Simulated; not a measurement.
# CuCrS2, a composed functional: a self-consistent calculation at fixed positions

Program: an electronic-structure code (development build), plane waves with its own PAW datasets. The cell is a known structure type with other elements put in, at an estimated volume. It was generated, and needn't be a real material.

## Input

Lengths are in Å, energies in eV and positions fractional. Keys for the starting density, mixing and convergence are left out.

```yaml
crystal:
  lattice:
    - [1.70573242, 2.95441174, 0.0]
    - [-1.70573242, 2.95441174, 0.0]
    - [-1.70573242, 0.98480054, 6.65459528]
  atoms:
    - { symbol: Cu, position: [0.1527, 0.6946, 0.4581], spin: 1.0 }
    - { symbol: Cr, position: [0.0, 0.0, 0.0], spin: -3.0 }
    - { symbol: S, position: [0.2703, 0.4594, 0.8109], spin: 0.0 }
    - { symbol: S, position: [0.7324, 0.5352, 0.1972], spin: 0.0 }
kpoints:
  mp_grid: { grid: [4, 4, 2], shift: [0, 0, 0] }
magnetization:
  spin_polarized: true
scf:
  occupations: { method: gaussian, width: 0.1235 }
hamiltonian:
  pseudopotentials: { kind: paw }
  xc:
    exchange: pbe
    correlation: pbe
    exx: { coeff: 0.165, omega: 0.221 }
basis:
  ecutwfc: 420
```

## Result

The hybrid ran on the mesh above. Its free energy and density were then corrected to a 6×6×3 mesh, by adding the change that a PBE run showed between the two meshes.

- Free energy: -11808.6304 eV per cell, -2952.1576 eV per atom (its zero depends on the PAW datasets)
- Valence electrons: 45
- k-points at the start of the run: 14
- Spin: collinear
- Total spin moment of the cell: about -3.0 μB

Electrons near each atom are the smooth valence density's integral over a sphere (radii in Å: Cu 1.40, Cr 1.40, S 1.32). The spheres may overlap, only waves up to 11 Å⁻¹ are summed, and the values aren't ionic charges. The spin moments are the program's own, from other spheres that don't overlap.

| Atom | Electrons | Spin moment, μB |
|---|---|---|
| Cu 1 | 18.21 | -0.01 |
| Cr 2 | 13.63 | -2.69 |
| S 3 | 5.54 | 0.06 |
| S 4 | 5.53 | 0.03 |

Long-wave Fourier components of the smooth valence density, as its integral over the cell times exp(-iG·r), in electrons:

| h k l | d, Å | Re | Im |
|---|---|---|---|
| 0 0 1 | 6.655 | -0.98 | -4.70 |
| 0 0 2 | 3.327 | 18.4 | 7.88 |
| 0 1 1 | 2.923 | 16.9 | -11.8 |
| 1 0 0 | 2.923 | 16.9 | -11.8 |
| 1 1 0 | 2.923 | 16.9 | 11.8 |
| 0 1 0 | 2.833 | -0.48 | 13.3 |
| 1 0 -1 | 2.833 | -0.48 | 13.3 |
| 1 1 1 | 2.833 | -0.48 | -13.3 |
| 0 1 2 | 2.542 | 1.26 | 8.53 |
| 1 0 1 | 2.542 | 1.26 | 8.53 |
| 1 1 -1 | 2.542 | 1.26 | -8.53 |
| 0 1 -1 | 2.375 | 7.16 | -13.0 |
| 1 0 -2 | 2.375 | 7.16 | -13.0 |
| 1 1 2 | 2.375 | 7.16 | 13.0 |

This state isn't known to be the ground state.
